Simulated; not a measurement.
# IrMn3N, PBE0: a self-consistent calculation at fixed positions

Program: an electronic-structure code (development build), plane waves with its own PAW datasets. The cell is strained, with displaced atoms. It was generated, and needn't be a real material.

## Input

Lengths are in Å, energies in eV and positions fractional. Keys for the starting density, mixing and convergence are left out.

```yaml
crystal:
  lattice:
    - [3.943074, -0.018919, 0.007934]
    - [-0.018919, 3.937477, 0.064174]
    - [0.007934, 0.064174, 3.88248]
  atoms:
    - { symbol: Ir, position: [0.030047, 0.018966, 0.982134], spin: -1.0 }
    - { symbol: Mn, position: [0.971326, 0.478056, 0.431349], spin: 4.5 }
    - { symbol: Mn, position: [0.521511, 0.014732, 0.508512], spin: -4.5 }
    - { symbol: Mn, position: [0.444105, 0.535904, 0.991193], spin: -4.5 }
    - { symbol: "N", position: [0.503795, 0.479543, 0.501765] }
kpoints:
  mp_grid: { grid: [5, 5, 5], shift: [0, 0, 0] }
magnetization:
  spin_polarized: true
scf:
  occupations: { method: fermi_dirac }
hamiltonian:
  pseudopotentials: { kind: paw }
  xc: pbe0
basis:
  ecutwfc: 420
```

## Result

- Free energy: -24013.4791 eV per cell, -4802.6958 eV per atom (its zero depends on the PAW datasets)
- Energy extrapolated to zero smearing: -24013.4746 eV per cell
- Valence electrons: 67
- k-points at the start of the run: 63
- Spin: collinear
- Total spin moment of the cell: about -3.9 μB

Electrons near each atom are the smooth valence density's integral over a sphere (radii in Å: Ir 1.40, Mn 1.40, N 1.02). The spheres may overlap, only waves up to 11 Å⁻¹ are summed, and the values aren't ionic charges. The spin moments are the program's own, from other spheres that don't overlap.

| Atom | Electrons | Spin moment, μB |
|---|---|---|
| Ir 1 | 16.15 | -0.17 |
| Mn 2 | 14.94 | 3.26 |
| Mn 3 | 14.93 | -3.23 |
| Mn 4 | 14.95 | -3.28 |
| N 5 | 5.26 | 0.05 |

Long-wave Fourier components of the smooth valence density, as its integral over the cell times exp(-iG·r), in electrons:

| h k l | d, Å | Re | Im |
|---|---|---|---|
| 1 0 0 | 3.943 | -2.98 | -2.62 |
| 0 1 0 | 3.936 | -3.10 | -2.08 |
| 0 0 1 | 3.881 | -2.41 | -2.24 |
| 0 1 1 | 2.810 | 1.29 | 8.83 |
| 1 -1 0 | 2.799 | 0.95 | 4.23 |
| 1 1 0 | 2.772 | 2.76 | -2.08 |
| 1 0 1 | 2.772 | 4.91 | -12.3 |
| 1 0 -1 | 2.760 | 2.79 | -3.99 |
| 0 1 -1 | 2.719 | 2.09 | -1.32 |
| 1 -1 -1 | 2.292 | 28.1 | 0.22 |
| 1 1 1 | 2.284 | 27.0 | 3.33 |
| 1 -1 1 | 2.249 | 26.9 | 8.68 |
| 1 1 -1 | 2.228 | 28.4 | -4.85 |
| 2 0 0 | 1.972 | 26.8 | 3.27 |

This state isn't known to be the ground state.
